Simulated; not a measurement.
# OC2NH3, r2SCAN: a self-consistent calculation at fixed positions

Program: an electronic-structure code (development build), plane waves with its own PAW datasets. The system is an isolated atom, molecule or cluster in a periodic box.

## Input

Lengths are in Å, energies in eV and positions fractional. Keys for the starting density, mixing and convergence are left out.

```yaml
crystal:
  lattice:
    - [9.916732, 0.0, 0.0]
    - [0.0, 9.305169, 0.0]
    - [0.0, 0.0, 11.451274]
  atoms:
    - { symbol: O, position: [0.644598594, 0.552782623, 0.341425515] }
    - { symbol: C, position: [0.576334339, 0.485390571, 0.433290874] }
    - { symbol: C, position: [0.527901457, 0.444915363, 0.527646604] }
    - { symbol: "N", position: [0.455972086, 0.393037198, 0.630741481] }
    - { symbol: H, position: [0.589248761, 0.621240578, 0.307775406] }
    - { symbol: H, position: [0.459246228, 0.475434622, 0.692224594] }
    - { symbol: H, position: [0.355401406, 0.378759422, 0.613606648] }
kpoints:
  mp_grid: { grid: [1, 1, 1], shift: [0.0, 0.0, 0.0] }
magnetization:
  spin_polarized: false
scf:
  occupations: { method: cold, width: 0.0134 }
  lower_state_search: "off"
hamiltonian:
  pseudopotentials: { kind: paw }
  xc: r2scan
basis:
  ecutwfc: 500
```

## Result

- Free energy: -1500.4840 eV per cell, -214.3549 eV per atom (its zero depends on the PAW datasets)
- Energy extrapolated to zero smearing: -1500.4840 eV per cell
- Valence electrons: 22
- k-points at the start of the run: 1
- Spin: not polarised

Electrons near each atom are the smooth valence density's integral over a sphere (radii in Å: O 0.95, C 1.06, N 1.02, H 0.66). The spheres may overlap, only waves up to 11 Å⁻¹ are summed, and the values aren't ionic charges.

| Atom | Electrons |
|---|---|
| O 1 | 5.98 |
| C 2 | 4.61 |
| C 3 | 4.50 |
| N 4 | 5.39 |
| H 5 | 1.16 |
| H 6 | 0.92 |
| H 7 | 0.94 |

Long-wave Fourier components of the smooth valence density, as its integral over the cell times exp(-iG·r), in electrons:

| h k l | d, Å | Re | Im |
|---|---|---|---|
| 0 0 1 | 11.451 | -15.3 | -1.65 |
| 1 0 0 | 9.917 | -17.6 | 5.40 |
| 0 1 0 | 9.305 | -18.8 | -3.05 |
| 1 0 1 | 7.497 | 18.9 | -3.65 |
| 1 0 -1 | 7.497 | 6.21 | -3.17 |
| 0 1 1 | 7.222 | 17.9 | 4.97 |
| 0 1 -1 | 7.222 | 8.34 | 0.62 |
| 1 1 0 | 6.786 | 12.3 | -1.85 |
| 1 -1 0 | 6.786 | 17.5 | -8.55 |
| 1 1 1 | 5.838 | -18.6 | 0.67 |
| 1 1 -1 | 5.838 | -0.11 | 0.32 |
| 1 -1 1 | 5.838 | -13.9 | 5.18 |
| 1 -1 -1 | 5.838 | -10.4 | 7.09 |
| 0 0 2 | 5.726 | 1.95 | 1.09 |

This state isn't known to be the ground state.
